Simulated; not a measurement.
# Ge2Lu2F2, a composed functional: a self-consistent calculation at fixed positions

Program: an electronic-structure code (development build), plane waves with its own PAW datasets. The cell is a known structure type with other elements put in, at an estimated volume. It was generated, and needn't be a real material.

## Input

Lengths are in Å, energies in eV and positions fractional. Keys for the starting density, mixing and convergence are left out.

```yaml
crystal:
  lattice:
    - [4.254337, 0.0, 0.0]
    - [-2.127168, 3.684366, 0.0]
    - [0.0, 0.0, 6.63805]
  atoms:
    - { symbol: Ge, position: [0.3333, 0.6667, 0.279] }
    - { symbol: Ge, position: [0.6666, 0.3333, 0.779] }
    - { symbol: Lu, position: [0.0, 0.0, 0.0] }
    - { symbol: Lu, position: [0.0, 0.0, 0.5] }
    - { symbol: F, position: [0.3333, 0.6667, 0.685] }
    - { symbol: F, position: [0.6666, 0.3333, 0.185] }
kpoints:
  mp_grid: { grid: [5, 5, 3], shift: [0.0, 0.0, 0.5] }
magnetization:
  spin_polarized: false
scf:
  occupations: { method: fermi_dirac, width: 0.0127 }
  lower_state_search: "off"
hamiltonian:
  pseudopotentials: { kind: paw }
  xc: { exchange: r2scan, correlation: pbe }
basis:
  ecutwfc: 500
```

## Result

- Free energy: -39705.9630 eV per cell, -6617.6605 eV per atom (its zero depends on the PAW datasets)
- Energy extrapolated to zero smearing: -39705.9599 eV per cell
- Valence electrons: 92
- k-points at the start of the run: 24
- Spin: not polarised

Electrons near each atom are the smooth valence density's integral over a sphere (radii in Å: Ge 1.40, Lu 1.40, F 0.96). The spheres may overlap, only waves up to 11 Å⁻¹ are summed, and the values aren't ionic charges.

| Atom | Electrons |
|---|---|
| Ge 1 | 12.96 |
| Ge 2 | 12.96 |
| Lu 3 | 22.84 |
| Lu 4 | 22.84 |
| F 5 | 6.69 |
| F 6 | 6.69 |

Long-wave Fourier components of the smooth valence density, as its integral over the cell times exp(-iG·r), in electrons:

| h k l | d, Å | Re | Im |
|---|---|---|---|
| 0 1 0 | 3.684 | 21.4 | 0.00 |
| 1 0 0 | 3.684 | 21.4 | -0.01 |
| 1 -1 0 | 3.684 | 21.4 | -0.01 |
| 0 0 2 | 3.319 | 9.18 | -0.98 |
| 0 1 1 | 3.221 | 8.18 | -7.04 |
| 0 1 -1 | 3.221 | -8.18 | -7.04 |
| 1 -1 1 | 3.221 | 8.18 | -7.04 |
| 1 -1 -1 | 3.221 | -8.18 | -7.04 |
| 1 0 1 | 3.221 | -8.18 | 7.04 |
| 1 0 -1 | 3.221 | 8.18 | 7.04 |
| 0 1 2 | 2.466 | 41.4 | 0.51 |
| 0 1 -2 | 2.466 | 41.4 | -0.51 |
| 1 0 2 | 2.466 | 41.4 | 0.51 |
| 1 0 -2 | 2.466 | 41.4 | -0.50 |

This state isn't known to be the ground state.
